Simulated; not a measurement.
# HgCu2I4, r2SCAN: a self-consistent calculation at fixed positions

Program: an electronic-structure code (development build), plane waves with its own PAW datasets. The cell is strained, with displaced atoms. It was generated, and needn't be a real material.

## Input

Lengths are in Å, energies in eV and positions fractional. Keys for the starting density, mixing and convergence are left out.

```yaml
crystal:
  lattice:
    - [6.263102, 0.004487, 0.023882]
    - [0.004487, 6.154951, -0.015271]
    - [0.024098, -0.015409, 6.262262]
  atoms:
    - { symbol: Hg, position: [0.000631, 0.972926, 0.004084] }
    - { symbol: Cu, position: [0.987441, 0.496383, 0.492973] }
    - { symbol: Cu, position: [0.48696, 0.977641, 0.468189] }
    - { symbol: I, position: [0.272301, 0.251317, 0.267242] }
    - { symbol: I, position: [0.260773, 0.724514, 0.733749] }
    - { symbol: I, position: [0.741705, 0.747259, 0.298738] }
    - { symbol: I, position: [0.716316, 0.248804, 0.724085] }
kpoints:
  mp_grid: { grid: [3, 3, 3], shift: [0.0, 0.5, 0.0] }
magnetization:
  spin_polarized: false
scf:
  occupations: { method: fermi_dirac }
  lower_state_search: "off"
hamiltonian:
  pseudopotentials: { kind: paw }
  xc: r2scan
basis:
  ecutwfc: 500
```

## Result

- Free energy: -57203.9681 eV per cell, -8171.9954 eV per atom (its zero depends on the PAW datasets)
- Energy extrapolated to zero smearing: -57203.9663 eV per cell
- Valence electrons: 126
- k-points at the start of the run: 14
- Spin: not polarised

Electrons near each atom are the smooth valence density's integral over a sphere (radii in Å: Hg 1.40, Cu 1.40, I 1.40). The spheres may overlap, only waves up to 11 Å⁻¹ are summed, and the values aren't ionic charges.

| Atom | Electrons |
|---|---|
| Hg 1 | 18.50 |
| Cu 2 | 18.39 |
| Cu 3 | 18.61 |
| I 4 | 15.13 |
| I 5 | 15.10 |
| I 6 | 15.20 |
| I 7 | 15.08 |

Long-wave Fourier components of the smooth valence density, as the integral over the cell of the density times exp(-iG·r), in electrons:

| h k l | d, Å | Re | Im |
|---|---|---|---|
| 1 0 0 | 6.263 | 10.7 | -0.26 |
| 0 0 1 | 6.262 | -27.3 | -4.20 |
| 0 1 0 | 6.155 | 14.5 | 4.79 |
| 1 0 1 | 4.445 | 16.0 | -2.28 |
| 1 0 -1 | 4.411 | 16.5 | -4.35 |
| 0 1 -1 | 4.401 | 16.1 | 3.62 |
| 1 1 0 | 4.393 | -17.3 | 2.31 |
| 1 -1 0 | 4.387 | -17.1 | -3.66 |
| 0 1 1 | 4.379 | 16.1 | -5.53 |
| 1 -1 1 | 3.608 | 41.9 | -43.9 |
| 1 1 1 | 3.599 | 42.9 | 55.3 |
| 1 1 -1 | 3.593 | 49.6 | -41.6 |
| 1 -1 -1 | 3.578 | 44.4 | 39.0 |
| 2 0 0 | 3.131 | 1.88 | 3.56 |

This state isn't known to be the ground state.
